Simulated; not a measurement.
# Bi2IO4Zr, PBE with spin-orbit coupling: a self-consistent calculation at fixed positions

Program: an electronic-structure code (development build), plane waves with its own PAW datasets. The cell is a known structure type with other elements put in, then strained and with its atoms displaced. It was generated, and needn't be a real material.

## Input

Lengths are in Å, energies in eV and positions fractional. Keys for the starting density, mixing and convergence are left out.

```yaml
crystal:
  lattice:
    - [3.696005, -0.019717, -0.03644]
    - [-0.019717, 3.621269, 0.012027]
    - [-0.089836, 0.02965, 9.431315]
  atoms:
    - { symbol: Bi, position: [0.496729, 0.527861, 0.742517] }
    - { symbol: Bi, position: [0.533785, 0.513414, 0.250969] }
    - { symbol: I, position: [0.990334, 0.007009, 0.50169] }
    - { symbol: O, position: [0.512046, 0.022239, 0.863715] }
    - { symbol: O, position: [0.017795, 0.489638, 0.871353] }
    - { symbol: O, position: [0.480548, 0.98627, 0.129649] }
    - { symbol: O, position: [0.987167, 0.506327, 0.143045] }
    - { symbol: Zr, position: [0.011613, 0.998545, 0.00286] }
kpoints:
  mp_grid: { grid: [5, 5, 2], shift: [0.5, 0.0, 0.0] }
magnetization:
  noncollinear: true
  spin_orbit: true
scf:
  occupations: { method: cold, width: 0.1616 }
hamiltonian:
  pseudopotentials: { kind: paw_fr }
  xc: pbe
basis:
  ecutwfc: 420
```

## Result

- Free energy: -38848.2792 eV per cell, -4856.0349 eV per atom (its zero depends on the PAW datasets)
- Energy extrapolated to zero smearing: -38848.2756 eV per cell
- Valence electrons: 83
- k-points at the start of the run: 26
- Spin: spinor wavefunctions, with every site's spin moment under 0.01 μB

Electrons near each atom are the smooth valence density's integral over a sphere (radii in Å: Bi 1.40, I 1.40, O 0.95, Zr 1.40). The spheres may overlap, only waves up to 11 Å⁻¹ are summed, and the values aren't ionic charges.

| Atom | Electrons |
|---|---|
| Bi 1 | 13.00 |
| Bi 2 | 13.18 |
| I 3 | 15.16 |
| O 4 | 5.79 |
| O 5 | 5.78 |
| O 6 | 5.83 |
| O 7 | 5.85 |
| Zr 8 | 10.22 |

Long-wave Fourier components of the smooth valence density, as its integral over the cell times exp(-iG·r), in electrons:

| h k l | d, Å | Re | Im |
|---|---|---|---|
| 0 0 1 | 9.430 | 9.65 | -0.21 |
| 0 0 2 | 4.715 | -2.55 | -1.38 |
| 1 0 0 | 3.695 | 0.19 | 1.59 |
| 0 1 0 | 3.621 | 0.14 | 1.56 |
| 1 0 -1 | 3.463 | -6.13 | -0.86 |
| 1 0 1 | 3.418 | -2.10 | -2.11 |
| 0 1 1 | 3.388 | -3.46 | 0.74 |
| 0 1 -1 | 3.373 | -4.22 | -0.31 |
| 0 0 3 | 3.143 | -18.0 | 0.68 |
| 1 0 -2 | 2.936 | 30.6 | -1.64 |
| 1 0 2 | 2.882 | 29.9 | -1.00 |
| 0 1 2 | 2.881 | 32.2 | -2.22 |
| 0 1 -2 | 2.863 | 28.9 | -2.27 |
| 1 -1 0 | 2.600 | 10.7 | 0.78 |

This state isn't known to be the ground state.
